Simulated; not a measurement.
# Cs2PdCl4, a composed functional: a self-consistent calculation at fixed positions

Program: an electronic-structure code (development build), plane waves with its own PAW datasets. The cell is strained, with displaced atoms. It was generated, and needn't be a real material.

## Input

Lengths are in Å, energies in eV and positions fractional. Keys for the starting density, mixing and convergence are left out.

```yaml
crystal:
  lattice:
    - [7.274873, -0.039284, 0.001572]
    - [-0.039284, 7.187786, -0.123621]
    - [0.000992, -0.078002, 4.56542]
  atoms:
    - { symbol: Cs, position: [0.01692, 0.501, 0.488224] }
    - { symbol: Cs, position: [0.496127, 0.004723, 0.514725] }
    - { symbol: Pd, position: [0.988361, 0.999024, 0.997014] }
    - { symbol: Cl, position: [0.212242, 0.229804, 0.998515] }
    - { symbol: Cl, position: [0.777399, 0.213848, 0.992566] }
    - { symbol: Cl, position: [0.766084, 0.773003, 0.97165] }
    - { symbol: Cl, position: [0.234345, 0.778988, 0.01127] }
kpoints:
  mp_grid: { grid: [3, 3, 4], shift: [0.0, 0.0, 0.0] }
magnetization:
  spin_polarized: false
scf:
  occupations: { method: methfessel_paxton, width: 0.1443 }
  lower_state_search: "off"
hamiltonian:
  pseudopotentials: { kind: paw }
  xc:
    exchange: { pbe: { weight: 1.0, kappa: 0.927, mu: 0.143 } }
    correlation: { pbe: { weight: 1.0, beta: 0.0488 } }
basis:
  ecutwfc: 420
```

## Result

- Free energy: -22403.9067 eV per cell, -3200.5581 eV per atom (its zero depends on the PAW datasets)
- Energy extrapolated to zero smearing: -22403.9067 eV per cell
- Valence electrons: 64
- k-points at the start of the run: 19
- Spin: not polarised

Electrons near each atom are the smooth valence density's integral over a sphere (radii in Å: Cs 1.40, Pd 1.40, Cl 1.28). The spheres may overlap, only waves up to 11 Å⁻¹ are summed, and the values aren't ionic charges.

| Atom | Electrons |
|---|---|
| Cs 1 | 6.70 |
| Cs 2 | 6.70 |
| Pd 3 | 17.48 |
| Cl 4 | 6.25 |
| Cl 5 | 6.31 |
| Cl 6 | 6.25 |
| Cl 7 | 6.21 |

Long-wave Fourier components of the smooth valence density, as its integral over the cell times exp(-iG·r), in electrons:

| h k l | d, Å | Re | Im |
|---|---|---|---|
| 1 0 0 | 7.274 | 20.3 | 0.33 |
| 0 1 0 | 7.184 | 20.8 | 0.00 |
| 1 -1 0 | 5.140 | 3.90 | 2.79 |
| 1 1 0 | 5.084 | 3.81 | 1.10 |
| 0 0 1 | 4.563 | 24.9 | 1.22 |
| 0 1 -1 | 3.913 | 17.0 | -0.97 |
| 1 0 1 | 3.866 | 14.9 | 1.16 |
| 1 0 -1 | 3.865 | 17.7 | 1.93 |
| 0 1 1 | 3.794 | 16.2 | 1.24 |
| 2 0 0 | 3.637 | 4.47 | 0.74 |
| 0 2 0 | 3.592 | 4.82 | -0.36 |
| 1 -1 1 | 3.455 | 20.5 | 2.84 |
| 1 1 -1 | 3.438 | 20.8 | 0.65 |
| 1 -1 -1 | 3.372 | 20.4 | 0.73 |

This state isn't known to be the ground state.
